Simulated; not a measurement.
# S2IrCr, r2SCAN: a self-consistent calculation at fixed positions

Program: an electronic-structure code (development build), plane waves with its own PAW datasets. The cell is a known structure type with other elements put in, at an estimated volume. It was generated, and needn't be a real material.

## Input

Lengths are in Å, energies in eV and positions fractional. Keys for the starting density, mixing and convergence are left out.

```yaml
crystal:
  lattice:
    - [1.771315, 3.068007, 0.0]
    - [-1.771315, 3.068007, 0.0]
    - [0.0, -2.045334, 6.337125]
  atoms:
    - { symbol: S, position: [0.735, 0.735, 0.205] }
    - { symbol: S, position: [0.2579, 0.2579, 0.7737] }
    - { symbol: Ir, position: [0.8517, 0.8517, 0.5551] }
    - { symbol: Cr, position: [0.0, 0.0, 0.0] }
kpoints:
  mp_grid: { grid: [6, 6, 3], shift: [0.0, 0.0, 0.0] }
magnetization:
  spin_polarized: false
scf:
  occupations: { method: fermi_dirac }
  lower_state_search: "off"
hamiltonian:
  pseudopotentials: { kind: paw }
  xc: r2scan
basis:
  ecutwfc: 500
```

## Result

- Free energy: -17142.6837 eV per cell, -4285.6709 eV per atom (its zero depends on the PAW datasets)
- Energy extrapolated to zero smearing: -17142.5871 eV per cell
- Valence electrons: 43
- k-points at the start of the run: 34
- Spin: not polarised

Electrons near each atom are the smooth valence density's integral over a sphere (radii in Å: S 1.32, Ir 1.40, Cr 1.40). The spheres may overlap, only waves up to 11 Å⁻¹ are summed, and the values aren't ionic charges.

| Atom | Electrons |
|---|---|
| S 1 | 5.60 |
| S 2 | 5.53 |
| Ir 3 | 15.98 |
| Cr 4 | 13.36 |

Long-wave Fourier components of the smooth valence density, as its integral over the cell times exp(-iG·r), in electrons:

| h k l | d, Å | Re | Im |
|---|---|---|---|
| 0 0 1 | 6.337 | 0.63 | 5.13 |
| 0 0 2 | 3.169 | 12.7 | -7.39 |
| 1 0 0 | 3.029 | 15.0 | 8.07 |
| 0 1 0 | 3.029 | 15.0 | 8.07 |
| 1 1 -1 | 3.029 | 15.0 | -8.07 |
| 1 0 -1 | 2.920 | 1.58 | -9.03 |
| 0 1 -1 | 2.920 | 1.58 | -9.03 |
| 1 1 0 | 2.920 | 1.58 | 9.03 |
| 1 0 1 | 2.578 | 4.90 | -4.32 |
| 0 1 1 | 2.578 | 4.90 | -4.32 |
| 1 1 -2 | 2.578 | 4.91 | 4.32 |
| 1 0 -2 | 2.388 | 6.31 | 7.67 |
| 0 1 -2 | 2.388 | 6.31 | 7.67 |
| 1 1 1 | 2.388 | 6.31 | -7.67 |

This state isn't known to be the ground state.
